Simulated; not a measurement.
# KSi2Au2, r2SCAN: a self-consistent calculation at fixed positions

Program: an electronic-structure code (development build), plane waves with its own PAW datasets. The cell is a known structure type with other elements put in, then strained and with its atoms displaced. It was generated, and needn't be a real material.

## Input

Lengths are in Å, energies in eV and positions fractional. Keys for the starting density, mixing and convergence are left out.

```yaml
crystal:
  lattice:
    - [0.0991, 4.488703, 0.036549]
    - [4.409019, 0.0991, 0.018256]
    - [2.232633, 2.251007, -5.163388]
  atoms:
    - { symbol: K, position: [0.989825, 0.003913, 0.005167] }
    - { symbol: Si, position: [0.399433, 0.393915, 0.208856] }
    - { symbol: Si, position: [0.605287, 0.600315, 0.786576] }
    - { symbol: Au, position: [0.749633, 0.250409, 0.494762] }
    - { symbol: Au, position: [0.250459, 0.751329, 0.494903] }
kpoints:
  mp_grid: { grid: [4, 5, 4], shift: [0.5, 0.5, 0.0] }
magnetization:
  spin_polarized: false
scf:
  occupations: { method: fermi_dirac }
  lower_state_search: "off"
hamiltonian:
  pseudopotentials: { kind: paw }
  xc: r2scan
basis:
  ecutwfc: 500
```

## Result

- Free energy: -29147.8786 eV per cell, -5829.5757 eV per atom (its zero depends on the PAW datasets)
- Energy extrapolated to zero smearing: -29147.8447 eV per cell
- Valence electrons: 55
- k-points at the start of the run: 40
- Spin: not polarised

Electrons near each atom are the smooth valence density's integral over a sphere (radii in Å: K 1.40, Si 1.40, Au 1.40). The spheres may overlap, only waves up to 11 Å⁻¹ are summed, and the values aren't ionic charges.

| Atom | Electrons |
|---|---|
| K 1 | 7.93 |
| Si 2 | 3.39 |
| Si 3 | 3.36 |
| Au 4 | 17.85 |
| Au 5 | 17.85 |

Long-wave Fourier components of the smooth valence density, as its integral over the cell times exp(-iG·r), in electrons:

| h k l | d, Å | Re | Im |
|---|---|---|---|
| 0 0 1 | 5.190 | -23.5 | -1.25 |
| 1 0 0 | 4.141 | 3.04 | 0.46 |
| 1 0 1 | 4.093 | 3.32 | 0.20 |
| 0 1 0 | 4.067 | 3.24 | -0.21 |
| 0 1 1 | 4.044 | 3.14 | -0.46 |
| 1 1 1 | 3.215 | -17.0 | -0.58 |
| 1 -1 0 | 3.075 | -16.6 | 0.25 |
| 1 0 -1 | 2.761 | 5.19 | 0.42 |
| 1 1 0 | 2.755 | 26.7 | 0.06 |
| 0 1 -1 | 2.732 | 5.02 | 0.04 |
| 1 0 2 | 2.718 | 5.02 | 0.00 |
| 1 1 2 | 2.712 | 26.1 | 1.16 |
| 0 1 2 | 2.711 | 5.11 | -0.37 |
| 1 -1 -1 | 2.652 | 25.5 | -0.05 |

This state isn't known to be the ground state.
